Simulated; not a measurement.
# EuCuGa3, BLYP with spin-orbit coupling: a self-consistent calculation at fixed positions

Program: an electronic-structure code (development build), plane waves with its own PAW datasets. The cell is strained, with displaced atoms. It was generated, and needn't be a real material.

## Input

Lengths are in Å, energies in eV and positions fractional. Keys for the starting density, mixing and convergence are left out.

```yaml
crystal:
  lattice:
    - [-0.015532, 4.346643, 0.009566]
    - [4.35181, -0.015532, -0.02231]
    - [2.196138, 2.153551, -5.45987]
  atoms:
    - { symbol: Eu, position: [0.13933, 0.139494, 0.717745], spin: 7, spin_axis: [0.35045, 0.34365, -0.87126] }
    - { symbol: Cu, position: [0.552685, 0.553053, 0.911498], spin: 1, spin_axis: [0.35045, 0.34365, -0.87126] }
    - { symbol: Ga, position: [0.889443, 0.394915, 0.239836] }
    - { symbol: Ga, position: [0.388729, 0.8468, 0.222232] }
    - { symbol: Ga, position: [0.725229, 0.749603, 0.480404] }
kpoints:
  mp_grid: { grid: [5, 5, 4], shift: [0.5, 0.5, 0.0] }
magnetization:
  noncollinear: true
  spin_orbit: true
scf:
  occupations: { method: cold, width: 0.0406 }
hamiltonian:
  pseudopotentials: { kind: paw_fr }
  xc: blyp
basis:
  ecutwfc: 420
```

## Result

- Free energy: -26811.7628 eV per cell, -5362.3526 eV per atom (its zero depends on the PAW datasets)
- Energy extrapolated to zero smearing: -26811.7639 eV per cell
- Valence electrons: 75
- k-points at the start of the run: 100
- Spin: spinor wavefunctions
- Total spin moment of the cell: about (4.2, -0.4, -5.3) μB

Electrons near each atom are the smooth valence density's integral over a sphere (radii in Å: Eu 1.40, Cu 1.40, Ga 1.40). The spheres may overlap, only waves up to 11 Å⁻¹ are summed, and the values aren't ionic charges. The spin moments are the program's own, under a smooth weight round each atom that overlaps its neighbours', so an atom can show some of a neighbour's spin and they needn't add up to the total.

| Atom | Electrons | Spin moment (x, y, z), μB |
|---|---|---|
| Eu 1 | 14.76 | 3.89, -0.35, -4.97 |
| Cu 2 | 18.48 | 0.00, 0.00, 0.00 |
| Ga 3 | 12.02 | 0.00, 0.00, 0.01 |
| Ga 4 | 12.04 | 0.00, -0.01, 0.01 |
| Ga 5 | 12.30 | -0.01, 0.00, 0.01 |

Long-wave Fourier components of the smooth valence density, as its integral over the cell times exp(-iG·r), in electrons:

| h k l | d, Å | Re | Im |
|---|---|---|---|
| 0 0 1 | 5.453 | 3.36 | -1.29 |
| 0 1 1 | 4.056 | -4.53 | -1.18 |
| 1 0 0 | 4.044 | -9.32 | 6.40 |
| 1 0 1 | 4.032 | -6.34 | -5.21 |
| 0 1 0 | 4.028 | -10.0 | 8.76 |
| 1 -1 0 | 3.086 | 15.6 | 3.56 |
| 1 1 1 | 3.064 | 15.3 | 0.15 |
| 0 1 2 | 2.804 | -16.4 | 0.47 |
| 1 0 -1 | 2.795 | -17.4 | -2.63 |
| 1 0 2 | 2.783 | -23.1 | 3.39 |
| 0 1 -1 | 2.776 | -19.1 | -3.05 |
| 0 0 2 | 2.727 | -10.2 | 7.06 |
| 1 -1 -1 | 2.698 | -2.46 | -32.5 |
| 1 1 2 | 2.676 | -0.25 | 27.3 |

This state isn't known to be the ground state.
